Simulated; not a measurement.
# Li4C2O6Rh, PBE: a self-consistent calculation at fixed positions

Program: an electronic-structure code (development build), plane waves with its own PAW datasets. The cell is a crystal's, with a point defect. It was generated, and needn't be a real material.

## Input

Lengths are in Å, energies in eV and positions fractional. Keys for the starting density, mixing and convergence are left out.

```yaml
crystal:
  lattice:
    - [4.324336, 2.520839, 0.101958]
    - [4.426183, -2.692054, 0.003462]
    - [2.653366, -0.164717, -6.055664]
  atoms:
    - { symbol: Li, position: [0.651366, 0.765349, 0.169148] }
    - { symbol: Li, position: [0.236904, 0.3849, 0.34862] }
    - { symbol: Li, position: [0.386594, 0.267302, 0.816363] }
    - { symbol: Li, position: [0.788189, 0.63647, 0.65768] }
    - { symbol: C, position: [0.045689, 0.951578, 0.771704] }
    - { symbol: C, position: [0.902585, 0.07162, 0.256376] }
    - { symbol: O, position: [0.313202, 0.701544, 0.73284] }
    - { symbol: O, position: [0.664649, 0.339423, 0.258179] }
    - { symbol: O, position: [0.12883, 0.209059, 0.660915] }
    - { symbol: O, position: [0.762813, 0.915049, 0.818485] }
    - { symbol: O, position: [0.895535, 0.801052, 0.335896] }
    - { symbol: O, position: [0.149077, 0.121083, 0.213268] }
    - { symbol: Rh, position: [0.096029, 0.97524, 0.476] }
kpoints:
  mp_grid: { grid: [4, 4, 3], shift: [0.0, 0.5, 0.0] }
magnetization:
  spin_polarized: false
scf:
  occupations: { method: gaussian, width: 0.0537 }
  lower_state_search: "off"
hamiltonian:
  pseudopotentials: { kind: paw }
  xc: pbe
basis:
  ecutwfc: 420
```

## Result

- Free energy: -11123.1229 eV per cell, -855.6248 eV per atom (its zero depends on the PAW datasets)
- Energy extrapolated to zero smearing: -11123.1173 eV per cell
- Valence electrons: 73
- k-points at the start of the run: 24
- Spin: not polarised

Electrons near each atom are the smooth valence density's integral over a sphere (radii in Å: Li 1.40, C 1.06, O 0.95, Rh 1.40). The spheres may overlap, only waves up to 11 Å⁻¹ are summed, and the values aren't ionic charges.

| Atom | Electrons |
|---|---|
| Li 1 | 3.03 |
| Li 2 | 3.57 |
| Li 3 | 3.23 |
| Li 4 | 3.25 |
| C 5 | 5.01 |
| C 6 | 6.05 |
| O 7 | 5.88 |
| O 8 | 5.92 |
| O 9 | 5.79 |
| O 10 | 5.78 |
| O 11 | 5.95 |
| O 12 | 6.32 |
| Rh 13 | 18.36 |

Long-wave Fourier components of the smooth valence density, as its integral over the cell times exp(-iG·r), in electrons:

| h k l | d, Å | Re | Im |
|---|---|---|---|
| 0 0 1 | 6.084 | -18.3 | -2.58 |
| 0 1 0 | 4.416 | 22.4 | 1.44 |
| 1 0 0 | 4.332 | 20.3 | -6.31 |
| 1 1 1 | 4.193 | -12.6 | 2.14 |
| 0 1 1 | 4.082 | -16.4 | -2.23 |
| 1 1 0 | 4.028 | 13.5 | -4.50 |
| 1 0 1 | 3.869 | -7.69 | 5.51 |
| 1 0 -1 | 3.265 | -19.2 | 11.7 |
| 0 1 -1 | 3.218 | -1.85 | -0.88 |
| 1 1 2 | 3.069 | -12.3 | -0.41 |
| 0 0 2 | 3.042 | -17.2 | 4.77 |
| 1 1 -1 | 2.882 | -6.57 | 8.13 |
| 0 1 2 | 2.854 | 0.01 | 7.59 |
| 1 0 2 | 2.728 | 0.68 | -3.22 |

This state isn't known to be the ground state.
